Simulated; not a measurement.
# Cu2Si2Dy2, PBE: a self-consistent calculation at fixed positions

Program: an electronic-structure code (development build), plane waves with its own PAW datasets. The cell is strained, with displaced atoms. It was generated, and needn't be a real material.

## Input

Lengths are in Å, energies in eV and positions fractional. Keys for the starting density, mixing and convergence are left out.

```yaml
crystal:
  lattice:
    - [2.080951, 3.599763, 0.004595]
    - [-2.08239, 3.600593, 0.004751]
    - [-0.000279, 0.009652, 7.435007]
  atoms:
    - { symbol: Cu, position: [0.340654, 0.351815, 0.199971] }
    - { symbol: Cu, position: [0.645081, 0.665352, 0.728307] }
    - { symbol: Si, position: [0.332032, 0.23469, 0.708398] }
    - { symbol: Si, position: [0.65341, 0.645019, 0.200458] }
    - { symbol: Dy, position: [0.971807, 0.043261, 0.007838] }
    - { symbol: Dy, position: [0.020195, 0.00982, 0.519989] }
kpoints:
  mp_grid: { grid: [5, 5, 3], shift: [0.0, 0.0, 0.5] }
magnetization:
  spin_polarized: false
scf:
  occupations: { method: fermi_dirac }
  lower_state_search: "off"
hamiltonian:
  pseudopotentials: { kind: paw }
  xc: pbe
basis:
  ecutwfc: 420
```

## Result

- Free energy: -35726.6942 eV per cell, -5954.4490 eV per atom (its zero depends on the PAW datasets)
- Energy extrapolated to zero smearing: -35725.9492 eV per cell
- Valence electrons: 86
- k-points at the start of the run: 38
- Spin: not polarised

Electrons near each atom are the smooth valence density's integral over a sphere (radii in Å: Cu 1.40, Si 1.40, Dy 1.40). The spheres may overlap, only waves up to 11 Å⁻¹ are summed, and the values aren't ionic charges.

| Atom | Electrons |
|---|---|
| Cu 1 | 18.84 |
| Cu 2 | 18.91 |
| Si 3 | 3.86 |
| Si 4 | 3.57 |
| Dy 5 | 18.05 |
| Dy 6 | 18.03 |

Long-wave Fourier components of the smooth valence density, as its integral over the cell times exp(-iG·r), in electrons:

| h k l | d, Å | Re | Im |
|---|---|---|---|
| 0 0 1 | 7.435 | 3.43 | 2.16 |
| 0 0 2 | 3.717 | -2.61 | -20.7 |
| 0 1 0 | 3.605 | 9.76 | -4.20 |
| 1 0 0 | 3.604 | 8.22 | -0.21 |
| 1 1 0 | 3.600 | 14.7 | -4.93 |
| 0 1 1 | 3.245 | -24.6 | -4.52 |
| 1 0 1 | 3.244 | -22.6 | -1.12 |
| 1 1 1 | 3.244 | 25.4 | 6.59 |
| 0 1 -1 | 3.242 | 19.6 | -10.6 |
| 1 0 -1 | 3.241 | 19.9 | -0.51 |
| 1 1 -1 | 3.237 | -26.2 | 7.27 |
| 0 1 2 | 2.590 | 31.2 | -3.07 |
| 1 1 2 | 2.590 | 34.3 | -0.22 |
| 1 0 2 | 2.589 | 32.3 | 2.57 |

This state isn't known to be the ground state.
